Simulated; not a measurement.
# Al2B2O6, r2SCAN: a self-consistent calculation at fixed positions

Program: an electronic-structure code (development build), plane waves with its own PAW datasets. The cell is strained, with displaced atoms. It was generated, and needn't be a real material.

## Input

Lengths are in Å, energies in eV and positions fractional. Keys for the starting density, mixing and convergence are left out.

```yaml
crystal:
  lattice:
    - [4.512089, -0.108322, 0.074386]
    - [-2.349854, 3.867663, -0.021097]
    - [-2.210965, 1.344405, 4.565521]
  atoms:
    - { symbol: Al, position: [0.977897, 0.989635, 0.006759] }
    - { symbol: Al, position: [0.532882, 0.511195, 0.494936] }
    - { symbol: B, position: [0.194685, 0.700479, 0.731772] }
    - { symbol: B, position: [0.726817, 0.240444, 0.232739] }
    - { symbol: O, position: [0.963359, 0.716992, 0.762585] }
    - { symbol: O, position: [0.25016, 0.431676, 0.752065] }
    - { symbol: O, position: [0.56169, 0.042429, 0.722723] }
    - { symbol: O, position: [0.048622, 0.2325, 0.238152] }
    - { symbol: O, position: [0.767604, 0.58152, 0.226107] }
    - { symbol: O, position: [0.428177, 0.991482, 0.218867] }
kpoints:
  mp_grid: { grid: [5, 5, 4], shift: [0.0, 0.5, 0.0] }
magnetization:
  spin_polarized: false
scf:
  occupations: { method: gaussian, width: 0.2673 }
  lower_state_search: "off"
hamiltonian:
  pseudopotentials: { kind: paw }
  xc: r2scan
basis:
  ecutwfc: 500
```

## Result

- Free energy: -4815.8060 eV per cell, -481.5806 eV per atom (its zero depends on the PAW datasets)
- Energy extrapolated to zero smearing: -4815.8060 eV per cell
- Valence electrons: 48
- k-points at the start of the run: 51
- Spin: not polarised

Electrons near each atom are the smooth valence density's integral over a sphere (radii in Å: Al 1.40, B 1.15, O 0.95). The spheres may overlap, only waves up to 11 Å⁻¹ are summed, and the values aren't ionic charges.

| Atom | Electrons |
|---|---|
| Al 1 | 4.43 |
| Al 2 | 2.93 |
| B 3 | 6.18 |
| B 4 | 5.68 |
| O 5 | 6.21 |
| O 6 | 6.05 |
| O 7 | 5.91 |
| O 8 | 5.97 |
| O 9 | 6.07 |
| O 10 | 6.16 |

Long-wave Fourier components of the smooth valence density, as its integral over the cell times exp(-iG·r), in electrons:

| h k l | d, Å | Re | Im |
|---|---|---|---|
| 0 0 1 | 4.595 | 1.88 | 0.04 |
| 1 -1 -1 | 3.785 | 2.69 | 1.34 |
| 1 0 0 | 3.693 | 1.39 | -0.34 |
| 0 1 0 | 3.663 | 0.15 | -0.79 |
| 1 -1 0 | 3.473 | -4.83 | -2.02 |
| 0 1 1 | 3.348 | -5.52 | -2.06 |
| 1 0 -1 | 3.281 | -3.91 | 0.15 |
| 1 0 1 | 2.595 | 5.25 | 0.09 |
| 1 -1 -2 | 2.570 | 4.87 | -1.11 |
| 0 1 -1 | 2.544 | 4.54 | 2.32 |
| 0 0 2 | 2.298 | -22.8 | -4.04 |
| 1 -1 1 | 2.290 | -1.21 | -2.35 |
| 1 -2 -1 | 2.260 | -4.73 | 0.48 |
| 2 -1 -1 | 2.253 | -11.1 | 2.12 |

This state isn't known to be the ground state.
